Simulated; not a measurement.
# YbS2RbIn2Ge4Ru4, PBE: a self-consistent calculation at fixed positions

Program: an electronic-structure code (development build), plane waves with its own PAW datasets. The cell is a stack of two films. It was generated, and needn't be a real material.

## Input

Lengths are in Å, energies in eV and positions fractional. Keys for the starting density, mixing and convergence are left out.

```yaml
crystal:
  lattice:
    - [3.86185, -0.031538, -0.058217]
    - [-1.035445, 7.270005, -0.00353]
    - [-0.155761, -0.026754, 10.63264]
  atoms:
    - { symbol: Yb, position: [0.197056, 0.617462, 0.046203] }
    - { symbol: S, position: [0.27086, 0.762193, 0.304223] }
    - { symbol: S, position: [0.584719, 0.404424, 0.141241] }
    - { symbol: Rb, position: [0.938099, 0.085384, 0.223926] }
    - { symbol: In, position: [0.609989, 0.189559, 0.932272] }
    - { symbol: In, position: [0.608361, 0.692194, 0.633283] }
    - { symbol: Ge, position: [0.612395, 0.571158, 0.857691] }
    - { symbol: Ge, position: [0.607419, 0.308094, 0.56618] }
    - { symbol: Ge, position: [0.608952, 0.810307, 0.411141] }
    - { symbol: Ge, position: [0.602516, 0.075204, 0.706614] }
    - { symbol: Ru, position: [0.103565, 0.372425, 0.742056] }
    - { symbol: Ru, position: [0.108245, 0.513648, 0.444433] }
    - { symbol: Ru, position: [0.107556, 0.011913, 0.529295] }
    - { symbol: Ru, position: [0.099737, 0.874839, 0.823878] }
kpoints:
  mp_grid: { grid: [5, 3, 2], shift: [0.5, 0.5, 0.5] }
magnetization:
  spin_polarized: false
scf:
  occupations: { method: fermi_dirac }
  lower_state_search: "off"
hamiltonian:
  pseudopotentials: { kind: paw }
  xc: pbe
basis:
  ecutwfc: 420
```

## Result

- Free energy: -70749.6565 eV per cell, -5053.5469 eV per atom (its zero depends on the PAW datasets)
- Energy extrapolated to zero smearing: -70749.4117 eV per cell
- Valence electrons: 191
- k-points at the start of the run: 15
- Spin: not polarised

Electrons near each atom are the smooth valence density's integral over a sphere (radii in Å: Yb 1.40, S 1.32, Rb 1.40, In 1.40, Ge 1.40, Ru 1.40). The spheres may overlap, only waves up to 11 Å⁻¹ are summed, and the values aren't ionic charges.

| Atom | Electrons |
|---|---|
| Yb 1 | 22.15 |
| S 2 | 6.35 |
| S 3 | 5.34 |
| Rb 4 | 7.53 |
| In 5 | 11.43 |
| In 6 | 11.56 |
| Ge 7 | 13.09 |
| Ge 8 | 13.08 |
| Ge 9 | 14.09 |
| Ge 10 | 13.23 |
| Ru 11 | 14.98 |
| Ru 12 | 14.93 |
| Ru 13 | 14.96 |
| Ru 14 | 14.86 |

Long-wave Fourier components of the smooth valence density, as its integral over the cell times exp(-iG·r), in electrons:

| h k l | d, Å | Re | Im |
|---|---|---|---|
| 0 0 1 | 10.629 | -14.2 | 38.2 |
| 0 1 0 | 7.261 | -13.4 | 12.8 |
| 0 1 -1 | 6.011 | -29.4 | -0.15 |
| 0 1 1 | 5.981 | -2.84 | 8.34 |
| 0 0 2 | 5.314 | 14.3 | 3.10 |
| 0 1 -2 | 4.300 | 1.14 | 5.82 |
| 0 1 2 | 4.278 | -32.2 | 11.6 |
| 1 0 0 | 3.817 | -3.74 | -6.96 |
| 0 2 0 | 3.631 | 8.40 | -14.3 |
| 1 0 -1 | 3.628 | 11.9 | -1.59 |
| 1 -1 0 | 3.608 | -14.6 | 9.15 |
| 1 0 1 | 3.559 | -8.44 | -19.8 |
| 0 0 3 | 3.543 | -9.73 | -15.3 |
| 1 -1 -1 | 3.444 | -28.6 | -11.9 |

This state isn't known to be the ground state.
